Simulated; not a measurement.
# Ba2AlF5, revPBE: a self-consistent calculation at fixed positions

Program: an electronic-structure code (development build), plane waves with its own PAW datasets. The cell is a slab in vacuum. It was generated, and needn't be a real material.

## Input

Lengths are in Å, energies in eV and positions fractional. Keys for the starting density, mixing and convergence are left out.

```yaml
crystal:
  lattice:
    - [5.936468, 0.0, 0.0]
    - [0.123307, -5.891713, 0.0]
    - [0.0, 0.0, 13.114933]
  atoms:
    - { symbol: Ba, position: [0.520495, 0.007145, 0.214929] }
    - { symbol: Ba, position: [0.974538, 0.524073, 0.205854] }
    - { symbol: Al, position: [0.009261, 0.029222, 0.058182] }
    - { symbol: F, position: [0.013051, 0.025014, 0.185336] }
    - { symbol: F, position: [0.206058, 0.231519, 0.07837] }
    - { symbol: F, position: [0.221286, 0.742188, 0.074873] }
    - { symbol: F, position: [0.791911, 0.757484, 0.060549] }
    - { symbol: F, position: [0.781819, 0.204368, 0.078077] }
kpoints:
  mp_grid: { grid: [3, 3, 1], shift: [0.5, 0.5, 0.0] }
magnetization:
  spin_polarized: false
scf:
  occupations: { method: fermi_dirac }
  lower_state_search: "off"
hamiltonian:
  pseudopotentials: { kind: paw }
  xc: revpbe
basis:
  ecutwfc: 420
```

## Result

- Free energy: -16509.5450 eV per cell, -2063.6931 eV per atom (its zero depends on the PAW datasets)
- Energy extrapolated to zero smearing: -16509.4799 eV per cell
- Valence electrons: 58
- k-points at the start of the run: 5
- Spin: not polarised

Electrons near each atom are the smooth valence density's integral over a sphere (radii in Å: Ba 1.40, Al 1.40, F 0.96). The spheres may overlap, only waves up to 11 Å⁻¹ are summed, and the values aren't ionic charges.

| Atom | Electrons |
|---|---|
| Ba 1 | 7.30 |
| Ba 2 | 7.34 |
| Al 3 | 4.54 |
| F 4 | 6.83 |
| F 5 | 6.79 |
| F 6 | 6.68 |
| F 7 | 6.69 |
| F 8 | 6.80 |

Long-wave Fourier components of the smooth valence density, as its integral over the cell times exp(-iG·r), in electrons:

| h k l | d, Å | Re | Im |
|---|---|---|---|
| 0 0 1 | 13.115 | 34.7 | -37.4 |
| 0 0 2 | 6.558 | 0.00 | -34.7 |
| 1 0 0 | 5.935 | 14.1 | 1.39 |
| 0 1 0 | 5.892 | 10.5 | -0.13 |
| 1 0 1 | 5.407 | 10.6 | -8.51 |
| 1 0 -1 | 5.407 | 9.00 | 9.33 |
| 0 1 1 | 5.374 | 4.96 | -7.32 |
| 0 1 -1 | 5.374 | 6.89 | 7.89 |
| 1 0 2 | 4.400 | 0.00 | -11.0 |
| 1 0 -2 | 4.400 | 0.79 | 10.4 |
| 0 1 2 | 4.383 | -3.64 | -5.48 |
| 0 1 -2 | 4.383 | -1.02 | 8.56 |
| 0 0 3 | 4.372 | -8.21 | -15.2 |
| 1 1 0 | 4.226 | -2.90 | 0.66 |

This state isn't known to be the ground state.
